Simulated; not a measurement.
# SnLuAs, a composed functional: a self-consistent calculation at fixed positions

Program: an electronic-structure code (development build), plane waves with its own PAW datasets. The cell is a known structure type with other elements put in, at an estimated volume, with no exact symmetry. It was generated, and needn't be a real material.

## Input

Lengths are in Å, energies in eV and positions fractional. Keys for the starting density, mixing and convergence are left out.

```yaml
crystal:
  lattice:
    - [0.00293541, 3.27157636, 3.26287014]
    - [3.28226131, 0.01201401, 3.25379254]
    - [3.32678573, 3.30702417, -0.0325114]
  atoms:
    - { symbol: Sn, position: [0.020499, 0.020696, 0.894439] }
    - { symbol: Lu, position: [0.504545, 0.529631, 0.501622] }
    - { symbol: As, position: [0.189979, 0.253342, 0.292063] }
kpoints:
  mp_grid: { grid: [5, 5, 5], shift: [0.0, 0.0, 0.5] }
magnetization:
  spin_polarized: false
scf:
  occupations: { method: fermi_dirac, width: 0.0521 }
  lower_state_search: "off"
hamiltonian:
  pseudopotentials: { kind: paw }
  xc: { exchange: { pbe: 0.75, rpw86: 0.25 }, correlation: pbesol }
basis:
  ecutwfc: 420
```

## Result

- Free energy: -25679.9507 eV per cell, -8559.9836 eV per atom (its zero depends on the PAW datasets)
- Energy extrapolated to zero smearing: -25679.9459 eV per cell
- Valence electrons: 54
- k-points at the start of the run: 63
- Spin: not polarised

Electrons near each atom are the smooth valence density's integral over a sphere (radii in Å: Sn 1.40, Lu 1.40, As 1.40). The spheres may overlap, only waves up to 11 Å⁻¹ are summed, and the values aren't ionic charges.

| Atom | Electrons |
|---|---|
| Sn 1 | 12.55 |
| Lu 2 | 23.01 |
| As 3 | 14.50 |

Long-wave Fourier components of the smooth valence density, as its integral over the cell times exp(-iG·r), in electrons:

| h k l | d, Å | Re | Im |
|---|---|---|---|
| 0 0 1 | 3.839 | -14.7 | -4.96 |
| 1 1 1 | 3.788 | -10.9 | 19.7 |
| 1 0 0 | 3.784 | -5.39 | -11.4 |
| 0 1 0 | 3.770 | -9.54 | -9.20 |
| 0 1 1 | 3.303 | 15.0 | 4.00 |
| 1 0 1 | 3.283 | 14.9 | 2.57 |
| 1 1 0 | 3.274 | 16.1 | -9.88 |
| 1 1 2 | 2.345 | 25.5 | 0.71 |
| 1 0 -1 | 2.340 | 25.6 | 0.28 |
| 0 1 -1 | 2.326 | 26.7 | -4.98 |
| 1 -1 0 | 2.312 | 27.9 | 5.44 |
| 1 2 1 | 2.311 | 27.4 | -3.46 |
| 2 1 1 | 2.310 | 27.2 | 1.83 |
| 0 1 2 | 2.005 | -6.68 | 13.4 |

This state isn't known to be the ground state.
